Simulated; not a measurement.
# Al2LaSi2, a composed functional: a self-consistent calculation at fixed positions

Program: an electronic-structure code (development build), plane waves with its own PAW datasets. The cell is a known structure type with other elements put in, then strained and with its atoms displaced. It was generated, and needn't be a real material.

## Input

Lengths are in Å, energies in eV and positions fractional. Keys for the starting density, mixing and convergence are left out.

```yaml
crystal:
  lattice:
    - [-0.024721, 4.297078, -0.009506]
    - [4.334667, -0.024721, -0.005782]
    - [2.162392, 2.148377, -5.603845]
  atoms:
    - { symbol: Al, position: [0.757235, 0.233246, 0.521487] }
    - { symbol: Al, position: [0.259682, 0.686951, 0.482284] }
    - { symbol: La, position: [0.029114, 0.03517, 0.991709] }
    - { symbol: Si, position: [0.389322, 0.407759, 0.216908] }
    - { symbol: Si, position: [0.586022, 0.603072, 0.754311] }
kpoints:
  mp_grid: { grid: [5, 5, 3], shift: [0.0, 0.5, 0.5] }
magnetization:
  spin_polarized: false
scf:
  occupations: { method: fermi_dirac }
  lower_state_search: "off"
hamiltonian:
  pseudopotentials: { kind: paw }
  xc:
    exchange: { pbe: { weight: 1.0, kappa: 0.655, mu: 0.1457 } }
    correlation: lyp
basis:
  ecutwfc: 420
```

## Result

- Free energy: -8466.9427 eV per cell, -1693.3885 eV per atom (its zero depends on the PAW datasets)
- Energy extrapolated to zero smearing: -8466.9001 eV per cell
- Valence electrons: 25
- k-points at the start of the run: 38
- Spin: not polarised

Electrons near each atom are the smooth valence density's integral over a sphere (radii in Å: Al 1.40, La 1.40, Si 1.40). The spheres may overlap, only waves up to 11 Å⁻¹ are summed, and the values aren't ionic charges.

| Atom | Electrons |
|---|---|
| Al 1 | 2.12 |
| Al 2 | 2.20 |
| La 3 | 8.24 |
| Si 4 | 3.39 |
| Si 5 | 3.44 |

Long-wave Fourier components of the smooth valence density, as its integral over the cell times exp(-iG·r), in electrons:

| h k l | d, Å | Re | Im |
|---|---|---|---|
| 0 0 1 | 5.596 | 4.77 | 0.52 |
| 0 1 1 | 4.046 | 3.91 | -1.03 |
| 0 1 0 | 4.038 | 2.16 | -1.33 |
| 1 0 1 | 4.017 | 2.96 | -1.24 |
| 1 0 0 | 4.005 | 2.55 | -1.39 |
| 1 -1 0 | 3.069 | 5.43 | 0.82 |
| 1 1 1 | 3.034 | 4.98 | -1.33 |
| 0 1 2 | 2.831 | 4.50 | -0.33 |
| 0 1 -1 | 2.824 | 4.37 | -1.09 |
| 1 0 2 | 2.823 | 4.97 | 0.03 |
| 1 0 -1 | 2.811 | 4.44 | -0.83 |
| 0 0 2 | 2.798 | 2.36 | 0.00 |
| 1 -1 1 | 2.692 | 3.89 | 0.12 |
| 1 -1 -1 | 2.690 | 3.84 | -0.23 |

This state isn't known to be the ground state.
